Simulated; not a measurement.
# Pr4Y2, PBE: a self-consistent calculation at fixed positions

Program: an electronic-structure code (development build), plane waves with its own PAW datasets. The cell is a known structure type with other elements put in, at an estimated volume. It was generated, and needn't be a real material.

## Input

Lengths are in Å, energies in eV and positions fractional. Keys for the starting density, mixing and convergence are left out.

```yaml
crystal:
  lattice:
    - [0.0, 4.43396231, 4.43396231]
    - [4.43396231, 0.0, 4.43396231]
    - [4.43396231, 4.43396231, 0.0]
  atoms:
    - { symbol: Pr, position: [0.625, 0.625, 0.625], spin: 2.0 }
    - { symbol: Pr, position: [0.125, 0.625, 0.625], spin: 2.0 }
    - { symbol: Pr, position: [0.625, 0.625, 0.125], spin: 2.0 }
    - { symbol: Pr, position: [0.625, 0.125, 0.625], spin: 2.0 }
    - { symbol: "Y", position: [0.0, 0.0, 0.0] }
    - { symbol: "Y", position: [0.25, 0.25, 0.25] }
kpoints:
  mp_grid: { grid: [4, 4, 4], shift: [0.0, 0.0, 0.0] }
magnetization:
  spin_polarized: true
scf:
  occupations: { method: fermi_dirac, width: 0.1011 }
hamiltonian:
  pseudopotentials: { kind: paw }
  xc: pbe
basis:
  ecutwfc: 420
```

## Result

- Free energy: -35434.8011 eV per cell, -5905.8002 eV per atom (its zero depends on the PAW datasets)
- Energy extrapolated to zero smearing: -35434.3338 eV per cell
- Valence electrons: 74
- k-points at the start of the run: 8
- Spin: collinear
- Total spin moment of the cell: about 10.5 μB

Electrons near each atom are the smooth valence density's integral over a sphere (radii in Å: Pr 1.40, Y 1.40). The spheres may overlap, only waves up to 11 Å⁻¹ are summed, and the values aren't ionic charges. The spin moments are the program's own, from other spheres that don't overlap.

| Atom | Electrons | Spin moment, μB |
|---|---|---|
| Pr 1 | 10.74 | 2.23 |
| Pr 2 | 10.74 | 2.23 |
| Pr 3 | 10.74 | 2.23 |
| Pr 4 | 10.74 | 2.23 |
| Y 5 | 8.83 | 0.08 |
| Y 6 | 8.83 | 0.08 |

Long-wave Fourier components of the smooth valence density, as its integral over the cell times exp(-iG·r), in electrons:

| h k l | d, Å | Re | Im |
|---|---|---|---|
| 0 0 1 | 5.120 | -5.27 | 5.27 |
| 0 1 0 | 5.120 | -5.27 | 5.27 |
| 1 0 0 | 5.120 | -5.27 | 5.27 |
| 1 1 1 | 5.120 | -5.27 | -5.27 |
| 0 1 -1 | 3.135 | 11.1 | 0.00 |
| 1 0 -1 | 3.135 | 11.1 | 0.00 |
| 1 1 2 | 3.135 | 11.1 | 0.00 |
| 1 2 1 | 3.135 | 11.1 | 0.00 |
| 1 -1 0 | 3.135 | 11.1 | 0.00 |
| 2 1 1 | 3.135 | 11.1 | 0.00 |
| 0 1 2 | 2.674 | 11.0 | 11.0 |
| 0 2 1 | 2.674 | 11.0 | 11.0 |
| 1 0 2 | 2.674 | 11.0 | 11.0 |
| 1 1 -1 | 2.674 | 11.0 | -11.0 |

This state isn't known to be the ground state. An open f shell has many self-consistent states, and a run often ends in a higher one.
